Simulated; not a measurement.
# Tm4In4Ni15, a composed functional: a self-consistent calculation at fixed positions

Program: an electronic-structure code (development build), plane waves with its own PAW datasets. The cell is a crystal's, with a point defect. It was generated, and needn't be a real material.

## Input

Lengths are in Å, energies in eV and positions fractional. Keys for the starting density, mixing and convergence are left out.

```yaml
crystal:
  lattice:
    - [-3.46301, -0.006069, 3.473388]
    - [3.438371, -6.913171, 3.460886]
    - [3.473284, 6.935946, 3.471524]
  atoms:
    - { symbol: Tm, position: [0.999956, 0.371916, 0.121998] }
    - { symbol: Tm, position: [0.015303, 0.859991, 0.616466] }
    - { symbol: Tm, position: [0.515617, 0.370356, 0.619205] }
    - { symbol: Tm, position: [0.49235, 0.864974, 0.124162] }
    - { symbol: In, position: [0.984821, 0.003047, 0.998396] }
    - { symbol: In, position: [0.987654, 0.495957, 0.498578] }
    - { symbol: In, position: [0.495533, 0.000336, 0.502055] }
    - { symbol: In, position: [0.510196, 0.494015, 0.992998] }
    - { symbol: Ni, position: [0.000261, 0.185753, 0.563528] }
    - { symbol: Ni, position: [0.996206, 0.69468, 0.057099] }
    - { symbol: Ni, position: [0.480971, 0.188757, 0.058028] }
    - { symbol: Ni, position: [0.506849, 0.700581, 0.569726] }
    - { symbol: Ni, position: [0.264743, 0.181245, 0.80849] }
    - { symbol: Ni, position: [0.262644, 0.686723, 0.312489] }
    - { symbol: Ni, position: [0.756146, 0.184363, 0.300083] }
    - { symbol: Ni, position: [0.754662, 0.682019, 0.801087] }
    - { symbol: Ni, position: [0.237128, 0.17914, 0.319541] }
    - { symbol: Ni, position: [0.239245, 0.695434, 0.829164] }
    - { symbol: Ni, position: [0.751298, 0.691485, 0.313037] }
    - { symbol: Ni, position: [0.008618, 0.434999, 0.806838] }
    - { symbol: Ni, position: [0.00561, 0.940421, 0.312828] }
    - { symbol: Ni, position: [0.498539, 0.437234, 0.312571] }
    - { symbol: Ni, position: [0.508949, 0.93177, 0.813268] }
kpoints:
  mp_grid: { grid: [4, 3, 3], shift: [0.0, 0.0, 0.0] }
magnetization:
  spin_polarized: false
scf:
  occupations: { method: fermi_dirac }
  lower_state_search: "off"
hamiltonian:
  pseudopotentials: { kind: paw }
  xc: { exchange: { pbe: 0.55, b88: 0.45 }, correlation: pbe }
basis:
  ecutwfc: 420
```

## Result

- Free energy: -161788.5278 eV per cell, -7034.2838 eV per atom (its zero depends on the PAW datasets)
- Energy extrapolated to zero smearing: -161787.5229 eV per cell
- Valence electrons: 414
- k-points at the start of the run: 19
- Spin: not polarised

Electrons near each atom are the smooth valence density's integral over a sphere (radii in Å: Tm 1.40, In 1.40, Ni 1.38). The spheres may overlap, only waves up to 11 Å⁻¹ are summed, and the values aren't ionic charges.

| Atom | Electrons |
|---|---|
| Tm 1 | 21.02 |
| Tm 2 | 21.08 |
| Tm 3 | 21.03 |
| Tm 4 | 21.09 |
| In 5 | 11.55 |
| In 6 | 11.57 |
| In 7 | 11.56 |
| In 8 | 11.53 |
| Ni 9 | 17.84 |
| Ni 10 | 17.95 |
| Ni 11 | 17.82 |
| Ni 12 | 17.96 |
| Ni 13 | 17.73 |
| Ni 14 | 17.92 |
| Ni 15 | 17.90 |
| Ni 16 | 17.97 |
| Ni 17 | 17.93 |
| Ni 18 | 17.95 |
| Ni 19 | 17.92 |
| Ni 20 | 17.82 |
| Ni 21 | 17.97 |
| Ni 22 | 17.87 |
| Ni 23 | 17.86 |

Long-wave Fourier components of the smooth valence density, as its integral over the cell times exp(-iG·r), in electrons:

| h k l | d, Å | Re | Im |
|---|---|---|---|
| 0 0 1 | 8.011 | -6.77 | -14.5 |
| 0 1 0 | 7.976 | -3.88 | 18.2 |
| 0 1 -1 | 6.925 | 11.8 | 13.2 |
| 1 0 0 | 4.905 | 0.92 | -16.2 |
| 0 1 1 | 4.895 | -17.2 | -1.56 |
| 1 1 0 | 4.185 | -13.7 | -12.0 |
| 1 0 1 | 4.185 | 10.9 | -9.08 |
| 0 1 -2 | 4.183 | 14.8 | -5.96 |
| 1 0 -1 | 4.181 | -12.8 | -6.06 |
| 1 -1 0 | 4.171 | 12.9 | -10.4 |
| 0 2 -1 | 4.168 | 13.8 | -4.03 |
| 1 1 -1 | 4.007 | -52.8 | 33.9 |
| 0 0 2 | 4.006 | -34.6 | 2.60 |
| 1 -1 1 | 3.998 | -31.1 | -4.44 |

This state isn't known to be the ground state.
